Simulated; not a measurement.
# K2ScF6Nd, r2SCAN: a self-consistent calculation at fixed positions

Program: an electronic-structure code (development build), plane waves with its own PAW datasets. The cell is a known structure type with other elements put in, at an estimated volume. It was generated, and needn't be a real material.

## Input

Lengths are in Å, energies in eV and positions fractional. Keys for the starting density, mixing and convergence are left out.

```yaml
crystal:
  lattice:
    - [0.0, 4.343028, 4.343028]
    - [4.343028, 0.0, 4.343028]
    - [4.343028, 4.343028, 0.0]
  atoms:
    - { symbol: K, position: [0.25, 0.25, 0.25] }
    - { symbol: K, position: [0.75, 0.75, 0.75] }
    - { symbol: Sc, position: [0.0, 0.0, 0.0] }
    - { symbol: F, position: [0.7658, 0.2342, 0.2342] }
    - { symbol: F, position: [0.2342, 0.7658, 0.2342] }
    - { symbol: F, position: [0.2342, 0.7658, 0.7658] }
    - { symbol: F, position: [0.7658, 0.2342, 0.7658] }
    - { symbol: F, position: [0.2342, 0.2342, 0.7658] }
    - { symbol: F, position: [0.7658, 0.7658, 0.2342] }
    - { symbol: Nd, position: [0.5, 0.5, 0.5] }
kpoints:
  mp_grid: { grid: [4, 4, 4], shift: [0.0, 0.0, 0.0] }
magnetization:
  spin_polarized: false
scf:
  occupations: { method: fermi_dirac, width: 0.0398 }
  lower_state_search: standard
hamiltonian:
  pseudopotentials: { kind: paw }
  xc: r2scan
basis:
  ecutwfc: 500
```

## Result

- Free energy: -17441.5738 eV per cell, -1744.1574 eV per atom (its zero depends on the PAW datasets)
- Energy extrapolated to zero smearing: -17441.4993 eV per cell
- Valence electrons: 85
- k-points at the start of the run: 8
- Spin: not polarised

Electrons near each atom are the smooth valence density's integral over a sphere (radii in Å: K 1.40, Sc 1.40, F 0.96, Nd 1.40). The spheres may overlap, only waves up to 11 Å⁻¹ are summed, and the values aren't ionic charges.

| Atom | Electrons |
|---|---|
| K 1 | 7.82 |
| K 2 | 7.82 |
| Sc 3 | 10.25 |
| F 4 | 6.77 |
| F 5 | 6.77 |
| F 6 | 6.77 |
| F 7 | 6.77 |
| F 8 | 6.77 |
| F 9 | 6.77 |
| Nd 10 | 11.79 |

Long-wave Fourier components of the smooth valence density, as its integral over the cell times exp(-iG·r), in electrons:

| h k l | d, Å | Re | Im |
|---|---|---|---|
| 0 0 1 | 5.015 | 2.18 | 0.00 |
| 0 1 0 | 5.015 | 2.18 | 0.00 |
| 1 0 0 | 5.015 | 2.18 | 0.00 |
| 1 1 1 | 5.015 | 2.18 | 0.00 |
| 0 1 1 | 4.343 | 17.4 | 0.00 |
| 1 0 1 | 4.343 | 17.4 | 0.00 |
| 1 1 0 | 4.343 | 17.4 | 0.00 |
| 0 1 -1 | 3.071 | 12.9 | 0.00 |
| 1 0 -1 | 3.071 | 12.9 | 0.00 |
| 1 1 2 | 3.071 | 12.9 | 0.00 |
| 1 -1 0 | 3.071 | 12.9 | 0.00 |
| 1 2 1 | 3.071 | 12.9 | 0.00 |
| 2 1 1 | 3.071 | 12.9 | 0.00 |
| 0 1 2 | 2.619 | -0.98 | 0.00 |

This state isn't known to be the ground state.
